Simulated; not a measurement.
# DySbRuSi2, a composed functional: a self-consistent calculation at fixed positions

Program: an electronic-structure code (development build), plane waves with its own PAW datasets. The cell is a crystal's, with a point defect. It was generated, and needn't be a real material.

## Input

Lengths are in Å, energies in eV and positions fractional. Keys for the starting density, mixing and convergence are left out.

```yaml
crystal:
  lattice:
    - [0.004024, 4.45697, -0.02003]
    - [4.481737, 0.004024, 0.018258]
    - [2.222108, 2.253285, -5.017957]
  atoms:
    - { symbol: Dy, position: [0.003756, 0.982516, 0.01103] }
    - { symbol: Sb, position: [0.801505, 0.368133, 0.4689] }
    - { symbol: Ru, position: [0.249292, 0.70554, 0.49998] }
    - { symbol: Si, position: [0.333158, 0.349743, 0.307774] }
    - { symbol: Si, position: [0.697061, 0.646989, 0.659846] }
kpoints:
  mp_grid: { grid: [5, 5, 4], shift: [0.5, 0.5, 0.5] }
magnetization:
  spin_polarized: false
scf:
  occupations: { method: fermi_dirac }
  lower_state_search: standard
hamiltonian:
  pseudopotentials: { kind: paw }
  xc: { exchange: r2scan, correlation: pbesol }
basis:
  ecutwfc: 500
```

## Result

- Free energy: -24308.8477 eV per cell, -4861.7695 eV per atom (its zero depends on the PAW datasets)
- Energy extrapolated to zero smearing: -24308.6762 eV per cell
- Valence electrons: 59
- k-points at the start of the run: 50
- Spin: not polarised

Electrons near each atom are the smooth valence density's integral over a sphere (radii in Å: Dy 1.40, Sb 1.40, Ru 1.40, Si 1.40). The spheres may overlap, only waves up to 11 Å⁻¹ are summed, and the values aren't ionic charges.

| Atom | Electrons |
|---|---|
| Dy 1 | 17.77 |
| Sb 2 | 14.06 |
| Ru 3 | 15.61 |
| Si 4 | 3.91 |
| Si 5 | 4.46 |

Long-wave Fourier components of the smooth valence density, as its integral over the cell times exp(-iG·r), in electrons:

| h k l | d, Å | Re | Im |
|---|---|---|---|
| 0 0 1 | 5.017 | -11.1 | -3.71 |
| 0 1 0 | 4.105 | 1.72 | 5.30 |
| 1 0 1 | 4.087 | 10.9 | -0.13 |
| 0 1 1 | 4.080 | 22.3 | -1.98 |
| 1 0 0 | 4.059 | 16.9 | -1.99 |
| 1 1 1 | 3.163 | -0.16 | 4.53 |
| 1 -1 0 | 3.157 | -2.91 | -3.05 |
| 0 1 -1 | 2.691 | 21.8 | -1.52 |
| 1 -1 1 | 2.687 | 25.9 | -0.02 |
| 1 0 2 | 2.687 | 12.5 | -2.26 |
| 1 1 2 | 2.676 | 25.6 | -3.24 |
| 1 1 0 | 2.675 | 22.9 | -3.54 |
| 0 1 2 | 2.670 | 7.77 | 0.69 |
| 1 0 -1 | 2.663 | 8.89 | 1.85 |

This state isn't known to be the ground state.
